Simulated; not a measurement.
# Te2O4Dy4, revPBE: a self-consistent calculation at fixed positions

Program: an electronic-structure code (development build), plane waves with its own PAW datasets. The cell is a slab in vacuum. It was generated, and needn't be a real material.

## Input

Lengths are in Å, energies in eV and positions fractional. Keys for the starting density, mixing and convergence are left out.

```yaml
crystal:
  lattice:
    - [3.91664, 0.0, 0.0]
    - [2.179035, -6.320274, 0.0]
    - [0.0, 0.0, 21.406268]
  atoms:
    - { symbol: Te, position: [0.991836, 0.073289, 0.085248] }
    - { symbol: Te, position: [0.866786, 0.271641, 0.252721] }
    - { symbol: O, position: [0.285606, 0.542041, 0.040113] }
    - { symbol: O, position: [0.09656, 0.733364, 0.217442] }
    - { symbol: O, position: [0.661056, 0.637449, 0.135597] }
    - { symbol: O, position: [0.60267, 0.809247, 0.304953] }
    - { symbol: Dy, position: [0.264168, 0.445255, 0.14795], spin: 5.0 }
    - { symbol: Dy, position: [0.121247, 0.670857, 0.319297], spin: 5.0 }
    - { symbol: Dy, position: [0.610839, 0.71292, 0.03261], spin: 5.0 }
    - { symbol: Dy, position: [0.563562, 0.877814, 0.199637], spin: 5.0 }
kpoints:
  mp_grid: { grid: [5, 3, 1], shift: [0.0, 0.0, 0.0] }
magnetization:
  spin_polarized: true
scf:
  occupations: { method: fermi_dirac }
hamiltonian:
  pseudopotentials: { kind: paw }
  xc: revpbe
basis:
  ecutwfc: 420
```

## Result

- Free energy: -58714.9100 eV per cell, -5871.4910 eV per atom (its zero depends on the PAW datasets)
- Energy extrapolated to zero smearing: -58714.6241 eV per cell
- Valence electrons: 136
- k-points at the start of the run: 8
- Spin: collinear
- Total spin moment of the cell: about 19.7 μB

Electrons near each atom are the smooth valence density's integral over a sphere (radii in Å: Te 1.40, O 0.95, Dy 1.40). The spheres may overlap, only waves up to 11 Å⁻¹ are summed, and the values aren't ionic charges. The spin moments are the program's own, from other spheres that don't overlap.

| Atom | Electrons | Spin moment, μB |
|---|---|---|
| Te 1 | 14.19 | 0.05 |
| Te 2 | 14.18 | 0.05 |
| O 3 | 5.68 | 0.06 |
| O 4 | 5.78 | 0.06 |
| O 5 | 5.77 | 0.05 |
| O 6 | 5.73 | 0.05 |
| Dy 7 | 17.80 | 4.73 |
| Dy 8 | 18.09 | 4.54 |
| Dy 9 | 18.05 | 4.59 |
| Dy 10 | 18.14 | 4.78 |

Long-wave Fourier components of the smooth valence density, as its integral over the cell times exp(-iG·r), in electrons:

| h k l | d, Å | Re | Im |
|---|---|---|---|
| 0 0 1 | 21.406 | 51.3 | -98.0 |
| 0 0 2 | 10.703 | -29.2 | -42.9 |
| 0 0 3 | 7.135 | 2.01 | -0.87 |
| 0 1 0 | 6.320 | -13.2 | 35.1 |
| 0 1 1 | 6.062 | 17.0 | 16.6 |
| 0 1 -1 | 6.062 | -25.5 | 1.07 |
| 0 1 2 | 5.442 | -5.41 | 0.19 |
| 0 1 -2 | 5.442 | 2.69 | -1.18 |
| 0 0 4 | 5.352 | 8.34 | -20.9 |
| 0 1 3 | 4.731 | -4.73 | 25.5 |
| 0 1 -3 | 4.731 | -5.12 | 15.6 |
| 0 0 5 | 4.281 | -3.67 | -8.70 |
| 0 1 4 | 4.084 | 19.7 | 12.2 |
| 0 1 -4 | 4.084 | -5.61 | 3.09 |

This state isn't known to be the ground state. An open f shell has many self-consistent states, and a run often ends in a higher one.
